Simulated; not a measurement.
# F2S2Sc2, PBE: a self-consistent calculation at fixed positions

Program: an electronic-structure code (development build), plane waves with its own PAW datasets. The cell is a known structure type with other elements put in, then strained and with its atoms displaced. It was generated, and needn't be a real material.

## Input

Lengths are in Å, energies in eV and positions fractional. Keys for the starting density, mixing and convergence are left out.

```yaml
crystal:
  lattice:
    - [3.791579, 0.006509, -0.020373]
    - [0.006509, 3.747945, -0.032713]
    - [-0.035457, -0.056934, 6.694449]
  atoms:
    - { symbol: F, position: [0.692688, 0.254642, 0.96859] }
    - { symbol: F, position: [0.250173, 0.766752, 0.957245] }
    - { symbol: S, position: [0.244497, 0.168236, 0.647017] }
    - { symbol: S, position: [0.761507, 0.741187, 0.348904] }
    - { symbol: Sc, position: [0.239846, 0.213131, 0.222965] }
    - { symbol: Sc, position: [0.770815, 0.834812, 0.829801] }
kpoints:
  mp_grid: { grid: [5, 5, 3], shift: [0.0, 0.5, 0.0] }
magnetization:
  spin_polarized: false
scf:
  occupations: { method: fermi_dirac }
  lower_state_search: "off"
hamiltonian:
  pseudopotentials: { kind: paw }
  xc: pbe
basis:
  ecutwfc: 420
```

## Result

- Free energy: -7700.9612 eV per cell, -1283.4935 eV per atom (its zero depends on the PAW datasets)
- Energy extrapolated to zero smearing: -7700.9584 eV per cell
- Valence electrons: 48
- k-points at the start of the run: 38
- Spin: not polarised

Electrons near each atom are the smooth valence density's integral over a sphere (radii in Å: F 0.96, S 1.32, Sc 1.40). The spheres may overlap, only waves up to 11 Å⁻¹ are summed, and the values aren't ionic charges.

| Atom | Electrons |
|---|---|
| F 1 | 6.79 |
| F 2 | 6.76 |
| S 3 | 5.34 |
| S 4 | 5.27 |
| Sc 5 | 9.27 |
| Sc 6 | 10.01 |

Long-wave Fourier components of the smooth valence density, as its integral over the cell times exp(-iG·r), in electrons:

| h k l | d, Å | Re | Im |
|---|---|---|---|
| 0 0 1 | 6.693 | 12.8 | 2.03 |
| 1 0 0 | 3.791 | -0.28 | -0.49 |
| 0 1 0 | 3.748 | 7.54 | -0.37 |
| 0 0 2 | 3.347 | -1.89 | 8.53 |
| 1 0 -1 | 3.314 | 5.24 | 2.09 |
| 0 1 -1 | 3.294 | 8.68 | -1.56 |
| 1 0 1 | 3.284 | -8.61 | 1.81 |
| 0 1 1 | 3.246 | -5.64 | 4.44 |
| 1 1 0 | 2.670 | -3.75 | 1.95 |
| 1 -1 0 | 2.661 | 4.79 | -2.40 |
| 1 0 -2 | 2.522 | 6.57 | 2.22 |
| 0 1 -2 | 2.518 | 6.80 | 0.81 |
| 1 1 -1 | 2.497 | 12.1 | -0.84 |
| 1 0 2 | 2.496 | -11.2 | 1.99 |

This state isn't known to be the ground state.
